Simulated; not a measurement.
# Fe2Se2, PBE +U: a self-consistent calculation at fixed positions

Program: an electronic-structure code (development build), plane waves with its own PAW datasets. The cell is a known structure type with other elements put in, at an estimated volume. It was generated, and needn't be a real material.

## Input

Lengths are in Å, energies in eV and positions fractional. Keys for the starting density, mixing and convergence are left out.

```yaml
crystal:
  lattice:
    - [2.93452109, 2.93452109, 0.0]
    - [-2.93452109, 2.93452109, 0.0]
    - [0.0, 0.0, 5.86904218]
  symmetry: { detect: false, time_reversal: true }
  atoms:
    - { symbol: Fe, position: [0.0, 0.0, 0.0], spin: 4.0 }
    - { symbol: Fe, position: [0.5, 0.5, 0.5], spin: -4.0 }
    - { symbol: Se, position: [0.5, 0.0, 0.25] }
    - { symbol: Se, position: [0.0, 0.5, 0.75] }
kpoints:
  mp_grid: { grid: [4, 4, 3], shift: [0.0, 0.0, 0.0] }
magnetization:
  spin_polarized: true
scf:
  occupations: { method: fermi_dirac, width: 0.0829 }
hamiltonian:
  pseudopotentials: { kind: paw }
  xc: pbe
  hubbard:
    projectors: all-electron-ortho-atomic
    sites: [{ species: Fe, l: d, u_eff: 5.94 }]
basis:
  ecutwfc: 420
```

## Result

- Free energy: -19896.3464 eV per cell, -4974.0866 eV per atom (its zero depends on the PAW datasets)
- Energy extrapolated to zero smearing: -19896.3464 eV per cell
- Valence electrons: 64
- k-points at the start of the run: 26
- Spin: collinear
- Total spin moment of the cell: about 0.0 μB

Electrons near each atom are the smooth valence density's integral over a sphere (radii in Å: Fe 1.40, Se 1.40). The spheres may overlap, only waves up to 11 Å⁻¹ are summed, and the values aren't ionic charges. The spin moments are the program's own, from other spheres that don't overlap.

| Atom | Electrons | Spin moment, μB |
|---|---|---|
| Fe 1 | 15.08 | 3.60 |
| Fe 2 | 15.08 | -3.60 |
| Se 3 | 15.20 | 0.00 |
| Se 4 | 15.20 | 0.00 |

Long-wave Fourier components of the smooth valence density, as the integral over the cell of the density times exp(-iG·r), in electrons:

| h k l | d, Å | Re | Im |
|---|---|---|---|
| 0 1 1 | 3.389 | 23.9 | -23.6 |
| 0 1 -1 | 3.389 | 23.9 | 23.6 |
| 1 0 1 | 3.389 | 23.9 | 23.6 |
| 1 0 -1 | 3.389 | 23.9 | -23.6 |
| 0 0 2 | 2.934 | 0.70 | 0.00 |
| 1 1 0 | 2.934 | 0.85 | 0.00 |
| 1 -1 0 | 2.934 | 0.85 | 0.00 |
| 1 1 1 | 2.625 | -0.15 | 0.00 |
| 1 1 -1 | 2.625 | -0.15 | 0.00 |
| 1 -1 1 | 2.625 | 0.15 | 0.00 |
| 1 -1 -1 | 2.625 | 0.15 | 0.00 |
| 0 2 0 | 2.075 | 33.6 | 0.00 |
| 1 1 2 | 2.075 | 33.4 | 0.00 |
| 1 1 -2 | 2.075 | 33.4 | 0.00 |

This state isn't known to be the ground state.
